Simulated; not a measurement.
# PbBeFe3, r2SCAN: a self-consistent calculation at fixed positions

Program: an electronic-structure code (development build), plane waves with its own PAW datasets. The cell is a known structure type with other elements put in, at an estimated volume. It was generated, and needn't be a real material.

## Input

Lengths are in Å, energies in eV and positions fractional. Keys for the starting density, mixing and convergence are left out.

```yaml
crystal:
  lattice:
    - [3.940013, 0.0, 0.0]
    - [0.0, 3.940013, 0.0]
    - [0.0, 0.0, 4.817047]
  atoms:
    - { symbol: Pb, position: [0.0, 0.0, 0.0] }
    - { symbol: Be, position: [0.5, 0.5, 0.5677] }
    - { symbol: Fe, position: [0.5, 0.5, 0.2087] }
    - { symbol: Fe, position: [0.5, 0.0, 0.6919] }
    - { symbol: Fe, position: [0.0, 0.5, 0.6919] }
kpoints:
  mp_grid: { grid: [5, 5, 4], shift: [0.0, 0.0, 0.5] }
magnetization:
  spin_polarized: false
scf:
  occupations: { method: fermi_dirac }
  lower_state_search: "off"
hamiltonian:
  pseudopotentials: { kind: paw }
  xc: r2scan
basis:
  ecutwfc: 500
```

## Result

- Free energy: -25463.1212 eV per cell, -5092.6242 eV per atom (its zero depends on the PAW datasets)
- Energy extrapolated to zero smearing: -25462.9383 eV per cell
- Valence electrons: 64
- k-points at the start of the run: 12
- Spin: not polarised

Electrons near each atom are the smooth valence density's integral over a sphere (radii in Å: Pb 1.40, Be 1.31, Fe 1.40). The spheres may overlap, only waves up to 11 Å⁻¹ are summed, and the values aren't ionic charges.

| Atom | Electrons |
|---|---|
| Pb 1 | 12.37 |
| Be 2 | 3.86 |
| Fe 3 | 15.48 |
| Fe 4 | 15.90 |
| Fe 5 | 15.90 |

Long-wave Fourier components of the smooth valence density, as its integral over the cell times exp(-iG·r), in electrons:

| h k l | d, Å | Re | Im |
|---|---|---|---|
| 0 0 1 | 4.817 | 3.00 | 13.1 |
| 0 1 0 | 3.940 | -4.63 | 0.00 |
| 1 0 0 | 3.940 | -4.63 | 0.00 |
| 0 1 1 | 3.050 | 5.33 | 10.9 |
| 0 1 -1 | 3.050 | 5.33 | -10.9 |
| 1 0 1 | 3.050 | 5.33 | 10.9 |
| 1 0 -1 | 3.050 | 5.33 | -10.9 |
| 1 1 0 | 2.786 | -3.47 | 0.00 |
| 1 -1 0 | 2.786 | -3.47 | 0.00 |
| 1 1 1 | 2.412 | 14.9 | -27.9 |
| 1 1 -1 | 2.412 | 14.9 | 27.9 |
| 1 -1 1 | 2.412 | 14.9 | -27.9 |
| 1 -1 -1 | 2.412 | 14.9 | 27.9 |
| 0 0 2 | 2.409 | -17.4 | -18.1 |

This state isn't known to be the ground state.
